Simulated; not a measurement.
# Ca3OGe, PBE: a self-consistent calculation at fixed positions

Program: an electronic-structure code (development build), plane waves with its own PAW datasets. The cell is strained, with displaced atoms. It was generated, and needn't be a real material.

## Input

Lengths are in Å, energies in eV and positions fractional. Keys for the starting density, mixing and convergence are left out.

```yaml
crystal:
  lattice:
    - [4.891351, 0.119725, 3.1e-05]
    - [0.119725, 4.705716, -0.078974]
    - [3.1e-05, -0.078974, 4.695346]
  atoms:
    - { symbol: Ca, position: [0.486438, 0.474969, 0.003625] }
    - { symbol: Ca, position: [0.006271, 0.496243, 0.497626] }
    - { symbol: Ca, position: [0.493328, 0.99224, 0.495846] }
    - { symbol: O, position: [0.505954, 0.511754, 0.484829] }
    - { symbol: Ge, position: [0.992281, 0.997108, 0.999312] }
kpoints:
  mp_grid: { grid: [4, 4, 4], shift: [0.0, 0.5, 0.0] }
magnetization:
  spin_polarized: false
scf:
  occupations: { method: fermi_dirac }
  lower_state_search: "off"
hamiltonian:
  pseudopotentials: { kind: paw }
  xc: pbe
basis:
  ecutwfc: 420
```

## Result

- Free energy: -10318.1524 eV per cell, -2063.6305 eV per atom (its zero depends on the PAW datasets)
- Energy extrapolated to zero smearing: -10318.1478 eV per cell
- Valence electrons: 50
- k-points at the start of the run: 32
- Spin: not polarised

Electrons near each atom are the smooth valence density's integral over a sphere (radii in Å: Ca 1.40, O 0.95, Ge 1.40). The spheres may overlap, only waves up to 11 Å⁻¹ are summed, and the values aren't ionic charges.

| Atom | Electrons |
|---|---|
| Ca 1 | 8.55 |
| Ca 2 | 8.49 |
| Ca 3 | 8.54 |
| O 4 | 5.67 |
| Ge 5 | 12.83 |

Long-wave Fourier components of the smooth valence density, as its integral over the cell times exp(-iG·r), in electrons:

| h k l | d, Å | Re | Im |
|---|---|---|---|
| 1 0 0 | 4.887 | -0.95 | -0.48 |
| 0 1 0 | 4.699 | -0.85 | -0.36 |
| 0 0 1 | 4.693 | -0.90 | -0.95 |
| 1 1 0 | 3.475 | 9.02 | 1.17 |
| 1 0 1 | 3.387 | 9.09 | 1.02 |
| 1 0 -1 | 3.383 | 9.10 | -0.43 |
| 0 1 -1 | 3.378 | 9.12 | -1.89 |
| 1 -1 0 | 3.306 | 8.97 | 0.48 |
| 0 1 1 | 3.266 | 8.97 | -0.70 |
| 1 1 -1 | 2.825 | 20.8 | 3.07 |
| 1 1 1 | 2.761 | 20.3 | 2.46 |
| 1 -1 1 | 2.734 | 20.3 | -0.90 |
| 1 -1 -1 | 2.672 | 19.9 | -0.33 |
| 2 0 0 | 2.443 | 26.1 | 1.33 |

This state isn't known to be the ground state.
